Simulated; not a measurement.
# AuLi2Sb, r2SCAN: a self-consistent calculation at fixed positions

Program: an electronic-structure code (development build), plane waves with its own PAW datasets. The cell matches entry 1510216 of the Crystallography Open Database, at 1.002 times its volume per atom.

## Input

Lengths are in Å, energies in eV and positions fractional. Keys for the starting density, mixing and convergence are left out.

```yaml
crystal:
  lattice:
    - [0.0, 3.223598, 3.223598]
    - [3.223598, 0.0, 3.223598]
    - [3.223598, 3.223598, 0.0]
  atoms:
    - { symbol: Au, position: [0.75, 0.75, 0.75] }
    - { symbol: Li, position: [0.5, 0.5, 0.5] }
    - { symbol: Sb, position: [0.0, 0.0, 0.0] }
    - { symbol: Li, position: [0.25, 0.25, 0.25] }
kpoints:
  mp_grid: { grid: [5, 5, 5], shift: [0.0, 0.0, 0.0] }
magnetization:
  spin_polarized: false
scf:
  occupations: { method: fermi_dirac }
  lower_state_search: "off"
hamiltonian:
  pseudopotentials: { kind: paw }
  xc: r2scan
basis:
  ecutwfc: 500
```

## Result

- Free energy: -20075.1352 eV per cell, -5018.7838 eV per atom (its zero depends on the PAW datasets)
- Energy extrapolated to zero smearing: -20075.1292 eV per cell
- Valence electrons: 40
- k-points at the start of the run: 10
- Spin: not polarised

Electrons near each atom are the smooth valence density's integral over a sphere (radii in Å: Au 1.40, Li 1.40, Sb 1.40). The spheres may overlap, only waves up to 11 Å⁻¹ are summed, and the values aren't ionic charges.

| Atom | Electrons |
|---|---|
| Au 1 | 17.97 |
| Li 2 | 2.72 |
| Sb 3 | 13.26 |
| Li 4 | 2.74 |

Long-wave Fourier components of the smooth valence density, as its integral over the cell times exp(-iG·r), in electrons:

| h k l | d, Å | Re | Im |
|---|---|---|---|
| 0 0 1 | 3.722 | 8.36 | 11.7 |
| 0 1 0 | 3.722 | 8.36 | 11.7 |
| 1 0 0 | 3.722 | 8.36 | 11.7 |
| 1 1 1 | 3.722 | 8.36 | -11.7 |
| 0 1 1 | 3.224 | -3.03 | 0.00 |
| 1 0 1 | 3.224 | -3.03 | 0.00 |
| 1 1 0 | 3.224 | -3.03 | 0.00 |
| 0 1 -1 | 2.279 | 18.5 | 0.00 |
| 1 0 -1 | 2.279 | 18.5 | 0.00 |
| 1 1 2 | 2.279 | 18.5 | 0.00 |
| 1 2 1 | 2.279 | 18.5 | 0.00 |
| 1 -1 0 | 2.279 | 18.5 | 0.00 |
| 2 1 1 | 2.279 | 18.5 | 0.00 |
| 0 1 2 | 1.944 | 4.16 | -5.19 |

This state isn't known to be the ground state.
